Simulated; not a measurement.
# N4Ir8MnCl2, PBE: a self-consistent calculation at fixed positions

Program: an electronic-structure code (development build), plane waves with its own PAW datasets. The cell is disordered. It was generated, and needn't be a real material.

## Input

Lengths are in Å, energies in eV and positions fractional. Keys for the starting density, mixing and convergence are left out.

```yaml
crystal:
  lattice:
    - [5.316233, -0.080158, -0.177164]
    - [0.052888, 6.37104, 1.504895]
    - [0.740252, 0.677648, 7.20386]
  atoms:
    - { symbol: "N", position: [0.189081, 0.232405, 0.186423] }
    - { symbol: "N", position: [0.093095, 0.66194, 0.152906] }
    - { symbol: "N", position: [0.503836, 0.562078, 0.332336] }
    - { symbol: "N", position: [0.585493, 0.130978, 0.357417] }
    - { symbol: Ir, position: [0.089055, 0.627979, 0.715366] }
    - { symbol: Ir, position: [0.596295, 0.683069, 0.636927] }
    - { symbol: Ir, position: [0.899049, 0.896282, 0.30111] }
    - { symbol: Ir, position: [0.894777, 0.444949, 0.451014] }
    - { symbol: Mn, position: [0.178185, 0.076098, 0.523974] }
    - { symbol: Cl, position: [0.212914, 0.892598, 0.885161] }
    - { symbol: Cl, position: [0.789064, 0.806711, 0.998685] }
    - { symbol: Ir, position: [0.621979, 0.082409, 0.702881] }
    - { symbol: Ir, position: [0.960829, 0.201964, 0.930892] }
    - { symbol: Ir, position: [0.591265, 0.428861, 0.071357] }
    - { symbol: Ir, position: [0.410791, 0.925146, 0.18247] }
kpoints:
  mp_grid: { grid: [4, 3, 3], shift: [0.0, 0.0, 0.5] }
magnetization:
  spin_polarized: false
scf:
  occupations: { method: fermi_dirac }
  lower_state_search: "off"
hamiltonian:
  pseudopotentials: { kind: paw }
  xc: pbe
basis:
  ecutwfc: 420
```

## Result

- Free energy: -103049.4839 eV per cell, -6869.9656 eV per atom (its zero depends on the PAW datasets)
- Energy extrapolated to zero smearing: -103049.1319 eV per cell
- Valence electrons: 185
- k-points at the start of the run: 19
- Spin: not polarised

Electrons near each atom are the smooth valence density's integral over a sphere (radii in Å: N 1.02, Ir 1.40, Mn 1.40, Cl 1.28). The spheres may overlap, only waves up to 11 Å⁻¹ are summed, and the values aren't ionic charges.

| Atom | Electrons |
|---|---|
| N 1 | 4.41 |
| N 2 | 4.50 |
| N 3 | 4.37 |
| N 4 | 4.44 |
| Ir 5 | 15.66 |
| Ir 6 | 15.61 |
| Ir 7 | 15.76 |
| Ir 8 | 15.57 |
| Mn 9 | 14.13 |
| Cl 10 | 6.46 |
| Cl 11 | 6.43 |
| Ir 12 | 15.66 |
| Ir 13 | 15.68 |
| Ir 14 | 15.48 |
| Ir 15 | 15.68 |

Long-wave Fourier components of the smooth valence density, as its integral over the cell times exp(-iG·r), in electrons:

| h k l | d, Å | Re | Im |
|---|---|---|---|
| 0 0 1 | 6.873 | -7.03 | -1.60 |
| 0 1 0 | 6.200 | 14.1 | 7.54 |
| 0 1 1 | 5.579 | 0.70 | -12.6 |
| 1 0 0 | 5.304 | 8.04 | 15.0 |
| 1 0 1 | 4.362 | -6.45 | 2.88 |
| 1 -1 0 | 4.108 | -5.79 | -7.89 |
| 1 0 -1 | 4.053 | -3.70 | -5.53 |
| 0 1 -1 | 4.008 | 1.45 | -0.81 |
| 1 1 0 | 3.957 | -0.10 | -17.0 |
| 1 1 1 | 3.898 | 13.9 | 2.07 |
| 1 -1 -1 | 3.792 | 13.9 | 19.1 |
| 0 1 2 | 3.523 | 0.35 | -19.9 |
| 0 0 2 | 3.437 | -5.23 | -16.0 |
| 1 -1 1 | 3.309 | -10.8 | -8.85 |

This state isn't known to be the ground state.
